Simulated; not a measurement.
# O6SrBaB2Ca, a composed functional: a self-consistent calculation at fixed positions

Program: an electronic-structure code (development build), plane waves with its own PAW datasets. The cell is a crystal's, with a point defect. It was generated, and needn't be a real material.

## Input

Lengths are in Å, energies in eV and positions fractional. Keys for the starting density, mixing and convergence are left out.

```yaml
crystal:
  lattice:
    - [0.24312, 5.149808, 0.006975]
    - [4.87881, -2.359265, -0.070738]
    - [-1.419767, 2.497531, -5.67969]
  atoms:
    - { symbol: O, position: [0.286208, 0.37893, 0.823413] }
    - { symbol: O, position: [0.711389, 0.605918, 0.186768] }
    - { symbol: Sr, position: [0.191583, 0.737714, 0.320799] }
    - { symbol: Ba, position: [0.773024, 0.277958, 0.692691] }
    - { symbol: O, position: [0.290954, 0.747678, 0.730793] }
    - { symbol: O, position: [0.272218, 0.233562, 0.271592] }
    - { symbol: O, position: [0.714988, 0.240121, 0.273294] }
    - { symbol: O, position: [0.728262, 0.761966, 0.720197] }
    - { symbol: B, position: [0.441694, 0.623574, 0.753854] }
    - { symbol: B, position: [0.578004, 0.37341, 0.235543] }
    - { symbol: Ca, position: [0.005848, 0.01224, 0.01135] }
kpoints:
  mp_grid: { grid: [4, 4, 3], shift: [0.0, 0.5, 0.0] }
magnetization:
  spin_polarized: false
scf:
  occupations: { method: fermi_dirac }
  lower_state_search: "off"
hamiltonian:
  pseudopotentials: { kind: paw }
  xc: { exchange: pbe, correlation: pbe }
basis:
  ecutwfc: 420
```

## Result

- Free energy: -15041.8488 eV per cell, -1367.4408 eV per atom (its zero depends on the PAW datasets)
- Energy extrapolated to zero smearing: -15041.8488 eV per cell
- Valence electrons: 72
- k-points at the start of the run: 24
- Spin: not polarised

Electrons near each atom are the smooth valence density's integral over a sphere (radii in Å: O 0.95, Sr 1.40, Ba 1.40, B 1.15, Ca 1.40). The spheres may overlap, only waves up to 11 Å⁻¹ are summed, and the values aren't ionic charges.

| Atom | Electrons |
|---|---|
| O 1 | 5.86 |
| O 2 | 5.96 |
| Sr 3 | 7.98 |
| Ba 4 | 7.43 |
| O 5 | 5.96 |
| O 6 | 5.83 |
| O 7 | 5.95 |
| O 8 | 5.91 |
| B 9 | 5.99 |
| B 10 | 6.05 |
| Ca 11 | 8.73 |

Long-wave Fourier components of the smooth valence density, as its integral over the cell times exp(-iG·r), in electrons:

| h k l | d, Å | Re | Im |
|---|---|---|---|
| 0 0 1 | 5.703 | 3.98 | -0.95 |
| 0 1 0 | 4.830 | -4.04 | -0.28 |
| 1 0 0 | 4.554 | 0.64 | -0.39 |
| 1 -1 1 | 4.246 | 0.12 | 1.16 |
| 0 1 -1 | 4.240 | 10.5 | -0.79 |
| 1 0 1 | 4.170 | 5.49 | -2.28 |
| 1 -1 0 | 3.948 | 5.53 | -1.61 |
| 0 1 1 | 3.304 | -3.85 | -2.68 |
| 1 0 -1 | 3.156 | 2.83 | 1.47 |
| 1 -1 2 | 3.039 | 3.65 | -0.94 |
| 1 1 0 | 2.911 | 10.2 | -0.04 |
| 0 0 2 | 2.852 | -24.8 | 0.54 |
| 1 0 2 | 2.792 | 22.4 | -0.03 |
| 0 1 -2 | 2.775 | 6.77 | -0.34 |

This state isn't known to be the ground state.
